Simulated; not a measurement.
# Ba2LaNbO6, a composed functional: a self-consistent calculation at fixed positions

Program: an electronic-structure code (development build), plane waves with its own PAW datasets. The cell is strained, with displaced atoms. It was generated, and needn't be a real material.

## Input

Lengths are in Å, energies in eV and positions fractional. Keys for the starting density, mixing and convergence are left out.

```yaml
crystal:
  lattice:
    - [1.698601, 2.958945, 4.751037]
    - [1.70433, -2.954544, 4.746291]
    - [3.414154, -0.007154, -4.752594]
  atoms:
    - { symbol: Ba, position: [0.244355, 0.211836, 0.730332] }
    - { symbol: Ba, position: [0.727214, 0.73602, 0.239795] }
    - { symbol: La, position: [0.009998, 0.007865, 0.020723] }
    - { symbol: Nb, position: [0.495764, 0.474828, 0.463664] }
    - { symbol: O, position: [0.258797, 0.286892, 0.375207] }
    - { symbol: O, position: [0.728243, 0.713854, 0.633132] }
    - { symbol: O, position: [0.302144, 0.74894, 0.745701] }
    - { symbol: O, position: [0.221489, 0.691003, 0.26625] }
    - { symbol: O, position: [0.720121, 0.2343, 0.259453] }
    - { symbol: O, position: [0.736689, 0.290607, 0.730776] }
kpoints:
  mp_grid: { grid: [4, 4, 4], shift: [0.0, 0.0, 0.0] }
magnetization:
  spin_polarized: false
scf:
  occupations: { method: tetrahedron }
hamiltonian:
  pseudopotentials: { kind: paw }
  xc: { exchange: pbe, correlation: lyp }
basis:
  ecutwfc: 420
```

## Result

- Free energy: -26105.3679 eV per cell, -2610.5368 eV per atom (its zero depends on the PAW datasets)
- Valence electrons: 80
- k-points at the start of the run: 36
- Spin: not polarised

Electrons near each atom are the smooth valence density's integral over a sphere (radii in Å: Ba 1.40, La 1.40, Nb 1.40, O 0.95). The spheres may overlap, only waves up to 11 Å⁻¹ are summed, and the values aren't ionic charges.

| Atom | Electrons |
|---|---|
| Ba 1 | 7.49 |
| Ba 2 | 7.49 |
| La 3 | 8.52 |
| Nb 4 | 13.18 |
| O 5 | 5.85 |
| O 6 | 5.78 |
| O 7 | 5.77 |
| O 8 | 5.89 |
| O 9 | 5.91 |
| O 10 | 5.80 |

Long-wave Fourier components of the smooth valence density, as its integral over the cell times exp(-iG·r), in electrons:

| h k l | d, Å | Re | Im |
|---|---|---|---|
| 0 1 0 | 4.819 | -6.79 | -1.77 |
| 0 0 1 | 4.817 | -12.0 | -2.73 |
| 1 0 0 | 4.816 | -6.47 | -0.52 |
| 1 1 -1 | 4.750 | -6.37 | -0.15 |
| 1 0 -1 | 4.164 | 12.5 | 1.09 |
| 0 1 -1 | 4.154 | 14.2 | -0.40 |
| 1 1 0 | 4.152 | 14.1 | -0.59 |
| 0 1 1 | 2.957 | 11.3 | 3.90 |
| 1 -1 0 | 2.957 | 8.61 | -0.58 |
| 1 0 1 | 2.952 | 10.8 | -0.05 |
| 1 1 -2 | 2.926 | 4.20 | -1.86 |
| 2 1 -1 | 2.924 | 8.41 | 3.35 |
| 1 2 -1 | 2.922 | 9.94 | 1.04 |
| 1 -1 -1 | 2.523 | -8.37 | 1.72 |

This state isn't known to be the ground state.
